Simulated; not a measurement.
# Te6Cr2Ge2, PBE: a self-consistent calculation at fixed positions

Program: an electronic-structure code (development build), plane waves with its own PAW datasets. The cell matches entry 1543733 of the Crystallography Open Database, at 1.000 times its volume per atom.

## Input

Lengths are in Å, energies in eV and positions fractional. Keys for the starting density, mixing and convergence are left out.

```yaml
crystal:
  lattice:
    - [6.809635, 0.0, 0.0]
    - [-3.404818, 5.89732, 0.0]
    - [-3.404818, 1.965773, 6.815266]
  atoms:
    - { symbol: Te, position: [0.9112, 0.7188, 0.7446] }
    - { symbol: Te, position: [0.2812, 0.4478, 0.7446] }
    - { symbol: Te, position: [0.5522, 0.0888, 0.7446] }
    - { symbol: Te, position: [0.0888, 0.2812, 0.2554] }
    - { symbol: Te, position: [0.7188, 0.5522, 0.2554] }
    - { symbol: Te, position: [0.4478, 0.9112, 0.2554] }
    - { symbol: Cr, position: [0.3302, 0.6698, 0.9906] }
    - { symbol: Cr, position: [0.6698, 0.3302, 0.0094] }
    - { symbol: Ge, position: [0.059, 0.941, 0.177] }
    - { symbol: Ge, position: [0.941, 0.059, 0.823] }
kpoints:
  mp_grid: { grid: [3, 3, 3], shift: [0.0, 0.0, 0.5] }
magnetization:
  spin_polarized: false
scf:
  occupations: { method: gaussian, width: 0.1919 }
  lower_state_search: "off"
hamiltonian:
  pseudopotentials: { kind: paw }
  xc: pbe
basis:
  ecutwfc: 420
```

## Result

- Free energy: -57223.8203 eV per cell, -5722.3820 eV per atom (its zero depends on the PAW datasets)
- Energy extrapolated to zero smearing: -57223.6653 eV per cell
- Valence electrons: 152
- k-points at the start of the run: 6
- Spin: not polarised

Electrons near each atom are the smooth valence density's integral over a sphere (radii in Å: Te 1.40, Cr 1.40, Ge 1.40). The spheres may overlap, only waves up to 11 Å⁻¹ are summed, and the values aren't ionic charges.

| Atom | Electrons |
|---|---|
| Te 1 | 14.14 |
| Te 2 | 14.14 |
| Te 3 | 14.14 |
| Te 4 | 14.14 |
| Te 5 | 14.14 |
| Te 6 | 14.14 |
| Cr 7 | 13.09 |
| Cr 8 | 13.09 |
| Ge 9 | 13.15 |
| Ge 10 | 13.15 |

Long-wave Fourier components of the smooth valence density, as its integral over the cell times exp(-iG·r), in electrons:

| h k l | d, Å | Re | Im |
|---|---|---|---|
| 0 0 1 | 6.815 | 34.0 | 0.00 |
| 1 -1 -1 | 5.666 | 3.19 | 0.00 |
| 0 1 0 | 5.666 | 3.19 | 0.00 |
| 1 0 0 | 5.666 | 3.19 | 0.00 |
| 1 0 -1 | 5.108 | 1.86 | 0.00 |
| 1 -1 0 | 5.108 | 1.86 | 0.00 |
| 0 1 1 | 5.108 | 1.86 | 0.00 |
| 1 0 1 | 3.862 | -4.11 | 0.00 |
| 1 -1 -2 | 3.862 | -4.11 | 0.00 |
| 0 1 -1 | 3.862 | -4.11 | 0.00 |
| 0 0 2 | 3.408 | -54.3 | 0.00 |
| 2 -1 -1 | 3.405 | 10.7 | 0.00 |
| 1 -2 -1 | 3.405 | 10.7 | 0.00 |
| 1 1 0 | 3.405 | 10.7 | 0.00 |

This state isn't known to be the ground state.
